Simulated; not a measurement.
# Zr6Al2Fe, r2SCAN: a self-consistent calculation at fixed positions

Program: an electronic-structure code (development build), plane waves with its own PAW datasets. The cell is strained, with displaced atoms. It was generated, and needn't be a real material.

## Input

Lengths are in Å, energies in eV and positions fractional. Keys for the starting density, mixing and convergence are left out.

```yaml
crystal:
  lattice:
    - [7.977514, 0.04193, 0.049039]
    - [-3.952444, 6.887544, -0.037709]
    - [0.020804, -0.006461, 3.378162]
  atoms:
    - { symbol: Zr, position: [0.246599, 0.976478, 0.437708] }
    - { symbol: Zr, position: [0.727429, 0.737867, 0.526255] }
    - { symbol: Zr, position: [0.007328, 0.265914, 0.543101] }
    - { symbol: Al, position: [0.35229, 0.666255, 0.46832] }
    - { symbol: Al, position: [0.664763, 0.330227, 0.472128] }
    - { symbol: Fe, position: [0.001797, 0.979842, 0.027145] }
    - { symbol: Zr, position: [0.585567, 0.00695, 0.047444] }
    - { symbol: Zr, position: [0.409504, 0.398427, 0.975951] }
    - { symbol: Zr, position: [0.983645, 0.588593, 0.962532] }
kpoints:
  mp_grid: { grid: [3, 3, 5], shift: [0.5, 0.5, 0.5] }
magnetization:
  spin_polarized: false
scf:
  occupations: { method: fermi_dirac }
  lower_state_search: "off"
hamiltonian:
  pseudopotentials: { kind: paw }
  xc: r2scan
basis:
  ecutwfc: 500
```

## Result

- Free energy: -30738.2658 eV per cell, -3415.3629 eV per atom (its zero depends on the PAW datasets)
- Energy extrapolated to zero smearing: -30738.1280 eV per cell
- Valence electrons: 94
- k-points at the start of the run: 23
- Spin: not polarised

Electrons near each atom are the smooth valence density's integral over a sphere (radii in Å: Zr 1.40, Al 1.40, Fe 1.40). The spheres may overlap, only waves up to 11 Å⁻¹ are summed, and the values aren't ionic charges.

| Atom | Electrons |
|---|---|
| Zr 1 | 10.12 |
| Zr 2 | 10.06 |
| Zr 3 | 9.94 |
| Al 4 | 2.23 |
| Al 5 | 2.29 |
| Fe 6 | 15.85 |
| Zr 7 | 10.01 |
| Zr 8 | 9.97 |
| Zr 9 | 9.96 |

Long-wave Fourier components of the smooth valence density, as its integral over the cell times exp(-iG·r), in electrons:

| h k l | d, Å | Re | Im |
|---|---|---|---|
| 1 0 0 | 6.940 | 14.2 | 0.19 |
| 0 1 0 | 6.908 | 14.3 | 2.26 |
| 1 -1 0 | 6.877 | 14.3 | -3.35 |
| 1 1 0 | 4.007 | -2.65 | -0.69 |
| 2 -1 0 | 3.988 | -2.43 | -1.87 |
| 1 -2 0 | 3.970 | -4.95 | -4.37 |
| 2 0 0 | 3.470 | 18.0 | -1.48 |
| 0 2 0 | 3.454 | 16.0 | 5.23 |
| 2 -2 0 | 3.438 | 16.5 | -1.44 |
| 0 0 1 | 3.378 | 10.6 | -1.54 |
| 1 0 1 | 3.048 | 1.02 | 1.77 |
| 1 -1 1 | 3.047 | 0.84 | -2.88 |
| 0 1 -1 | 3.039 | 2.60 | 7.75 |
| 0 1 1 | 3.030 | 4.46 | -8.15 |

This state isn't known to be the ground state.
